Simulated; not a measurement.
# Rh2F6, B3LYP: a self-consistent calculation at fixed positions

Program: an electronic-structure code (development build), plane waves with its own PAW datasets. The cell is a known structure type with other elements put in, at an estimated volume. It was generated, and needn't be a real material.

## Input

Lengths are in Å, energies in eV and positions fractional. Keys for the starting density, mixing and convergence are left out.

```yaml
crystal:
  lattice:
    - [0.0, -2.800875, 4.113148]
    - [2.28505, -1.619696, -4.113148]
    - [3.133407, 1.619696, 4.113148]
  atoms:
    - { symbol: Rh, position: [0.0, 0.0, 0.0] }
    - { symbol: Rh, position: [0.5, 0.5, 0.5] }
    - { symbol: F, position: [0.4, 0.9, 0.75] }
    - { symbol: F, position: [0.1, 0.25, 0.75] }
    - { symbol: F, position: [0.75, 0.6, 0.75] }
    - { symbol: F, position: [0.6, 0.1, 0.25] }
    - { symbol: F, position: [0.9, 0.75, 0.25] }
    - { symbol: F, position: [0.25, 0.4, 0.25] }
kpoints:
  mp_grid: { grid: [3, 3, 2], shift: [0, 0, 0] }
magnetization:
  spin_polarized: false
scf:
  occupations: { method: gaussian, width: 0.0398 }
hamiltonian:
  pseudopotentials: { kind: paw }
  xc: b3lyp
basis:
  ecutwfc: 420
```

## Result

The hybrid ran on the mesh above. Its free energy and density were then corrected to a 5×5×4 mesh, by adding the change that a BLYP run showed between the two meshes.

- Free energy: -17692.0315 eV per cell, -2211.5039 eV per atom (its zero depends on the PAW datasets)
- Valence electrons: 76
- k-points at the start of the run: 8
- Spin: not polarised

Electrons near each atom are the smooth valence density's integral over a sphere (radii in Å: Rh 1.40, F 0.96). The spheres may overlap, only waves up to 11 Å⁻¹ are summed, and the values aren't ionic charges.

| Atom | Electrons |
|---|---|
| Rh 1 | 16.46 |
| Rh 2 | 16.46 |
| F 3 | 6.75 |
| F 4 | 6.75 |
| F 5 | 6.75 |
| F 6 | 6.75 |
| F 7 | 6.75 |
| F 8 | 6.75 |

Long-wave Fourier components of the smooth valence density, as its integral over the cell times exp(-iG·r), in electrons:

| h k l | d, Å | Re | Im |
|---|---|---|---|
| 1 0 1 | 3.654 | 25.9 | 0.00 |
| 1 -1 0 | 3.654 | 25.9 | 0.00 |
| 0 1 -1 | 3.654 | 25.9 | 0.00 |
| 0 1 1 | 2.691 | 17.3 | 0.00 |
| 1 0 -1 | 2.691 | 17.3 | 0.00 |
| 1 -1 2 | 2.691 | 17.3 | 0.00 |
| 1 1 0 | 2.488 | 3.32 | 0.00 |
| 1 -2 1 | 2.488 | 3.32 | 0.00 |
| 2 -1 1 | 2.488 | 3.32 | 0.00 |
| 0 0 2 | 2.297 | -11.1 | 0.00 |
| 1 1 -1 | 2.188 | -22.4 | 0.00 |
| 1 -2 0 | 2.188 | -22.4 | 0.00 |
| 2 -1 0 | 2.188 | 22.4 | 0.00 |
| 2 -1 2 | 2.188 | -22.4 | 0.00 |

This state isn't known to be the ground state.
